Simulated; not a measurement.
# WSe2, a composed functional: a self-consistent calculation at fixed positions

Program: an electronic-structure code (development build), plane waves with its own PAW datasets. The cell is a known structure type with other elements put in, at an estimated volume. It was generated, and needn't be a real material.

## Input

Lengths are in Å, energies in eV and positions fractional. Keys for the starting density, mixing and convergence are left out.

```yaml
crystal:
  lattice:
    - [3.295571, 0.0, 0.0]
    - [-1.647786, 2.85405, 0.0]
    - [0.0, -1.902697, 6.431822]
  atoms:
    - { symbol: W, position: [0.0, 0.0, 0.0] }
    - { symbol: Se, position: [0.2497, 0.4994, 0.7491] }
    - { symbol: Se, position: [0.419, 0.838, 0.257] }
kpoints:
  mp_grid: { grid: [6, 7, 3], shift: [0.0, 0.0, 0.0] }
magnetization:
  spin_polarized: false
scf:
  occupations: { method: methfessel_paxton, width: 0.0397 }
  lower_state_search: "off"
hamiltonian:
  pseudopotentials: { kind: paw }
  xc:
    exchange: { pbe: { weight: 1.0, kappa: 0.912, mu: 0.1668 } }
    correlation: { pbe: { weight: 1.0, beta: 0.0301 } }
basis:
  ecutwfc: 420
```

## Result

- Free energy: -21250.9573 eV per cell, -7083.6524 eV per atom (its zero depends on the PAW datasets)
- Energy extrapolated to zero smearing: -21250.9573 eV per cell
- Valence electrons: 46
- k-points at the start of the run: 64
- Spin: not polarised

Electrons near each atom are the smooth valence density's integral over a sphere (radii in Å: W 1.40, Se 1.40). The spheres may overlap, only waves up to 11 Å⁻¹ are summed, and the values aren't ionic charges.

| Atom | Electrons |
|---|---|
| W 1 | 12.67 |
| Se 2 | 15.32 |
| Se 3 | 15.27 |

Long-wave Fourier components of the smooth valence density, as its integral over the cell times exp(-iG·r), in electrons:

| h k l | d, Å | Re | Im |
|---|---|---|---|
| 0 0 1 | 6.432 | 11.2 | 0.01 |
| 0 0 2 | 3.216 | -14.7 | 0.87 |
| 0 1 -1 | 2.823 | -2.28 | 15.6 |
| 1 -1 0 | 2.823 | -2.28 | 15.6 |
| 1 0 0 | 2.823 | -2.28 | -15.6 |
| 0 1 0 | 2.737 | 1.70 | 8.66 |
| 1 -1 1 | 2.737 | 1.69 | 8.66 |
| 1 0 -1 | 2.737 | 1.70 | -8.66 |
| 0 1 -2 | 2.456 | 10.8 | -8.51 |
| 1 0 1 | 2.456 | 10.8 | 8.51 |
| 1 -1 -1 | 2.456 | 10.8 | -8.51 |
| 0 1 1 | 2.295 | 12.4 | -13.9 |
| 1 0 -2 | 2.295 | 12.4 | 13.9 |
| 1 -1 2 | 2.295 | 12.4 | -13.9 |

This state isn't known to be the ground state.
